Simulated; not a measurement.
# K2Br6W, a composed functional: a self-consistent calculation at fixed positions

Program: an electronic-structure code (development build), plane waves with its own PAW datasets. The cell is a slab in vacuum. It was generated, and needn't be a real material.

## Input

Lengths are in Å, energies in eV and positions fractional. Keys for the starting density, mixing and convergence are left out.

```yaml
crystal:
  lattice:
    - [7.378436, 0.0, 0.0]
    - [3.668343, -6.523566, 0.0]
    - [0.0, 0.0, 18.764516]
  atoms:
    - { symbol: K, position: [0.403763, 0.367591, 0.131849] }
    - { symbol: K, position: [0.087256, 0.997653, 0.298008] }
    - { symbol: Br, position: [0.531427, 0.520976, 0.284671] }
    - { symbol: Br, position: [0.36042, 0.869623, 0.112522] }
    - { symbol: Br, position: [0.858428, 0.867274, 0.132528] }
    - { symbol: Br, position: [0.02256, 0.560079, 0.285347] }
    - { symbol: Br, position: [0.851868, 0.373373, 0.121456] }
    - { symbol: Br, position: [0.541804, 0.076228, 0.287024] }
    - { symbol: W, position: [0.091994, 0.997609, 0.012631] }
kpoints:
  mp_grid: { grid: [3, 3, 1], shift: [0.5, 0.5, 0.0] }
magnetization:
  spin_polarized: false
scf:
  occupations: { method: fermi_dirac }
  lower_state_search: "off"
hamiltonian:
  pseudopotentials: { kind: paw }
  xc: { exchange: slater, correlation: vwn5 }
basis:
  ecutwfc: 420
```

## Result

- Free energy: -29285.1972 eV per cell, -3253.9108 eV per atom (its zero depends on the PAW datasets)
- Energy extrapolated to zero smearing: -29284.8430 eV per cell
- Valence electrons: 74
- k-points at the start of the run: 5
- Spin: not polarised

Electrons near each atom are the smooth valence density's integral over a sphere (radii in Å: K 1.40, Br 1.40, W 1.40). The spheres may overlap, only waves up to 11 Å⁻¹ are summed, and the values aren't ionic charges.

| Atom | Electrons |
|---|---|
| K 1 | 7.78 |
| K 2 | 7.76 |
| Br 3 | 5.86 |
| Br 4 | 5.95 |
| Br 5 | 5.86 |
| Br 6 | 5.84 |
| Br 7 | 5.87 |
| Br 8 | 5.86 |
| W 9 | 11.83 |

Long-wave Fourier components of the smooth valence density, as its integral over the cell times exp(-iG·r), in electrons:

| h k l | d, Å | Re | Im |
|---|---|---|---|
| 0 0 1 | 18.765 | 27.1 | -50.5 |
| 0 0 2 | 9.382 | -11.7 | -16.5 |
| 0 1 0 | 6.524 | 11.8 | -0.60 |
| 1 0 0 | 6.431 | 7.93 | -7.89 |
| 1 1 0 | 6.414 | 14.1 | -3.33 |
| 0 0 3 | 6.255 | 10.7 | -2.03 |
| 0 1 1 | 6.162 | 9.10 | -1.55 |
| 0 1 -1 | 6.162 | 10.6 | 0.57 |
| 1 0 1 | 6.084 | 5.28 | -5.04 |
| 1 0 -1 | 6.084 | 9.01 | -5.67 |
| 1 1 1 | 6.069 | 12.7 | -10.2 |
| 1 1 -1 | 6.069 | 7.20 | -1.43 |
| 0 1 2 | 5.356 | 9.02 | 1.71 |
| 0 1 -2 | 5.356 | 11.9 | -0.72 |

This state isn't known to be the ground state.
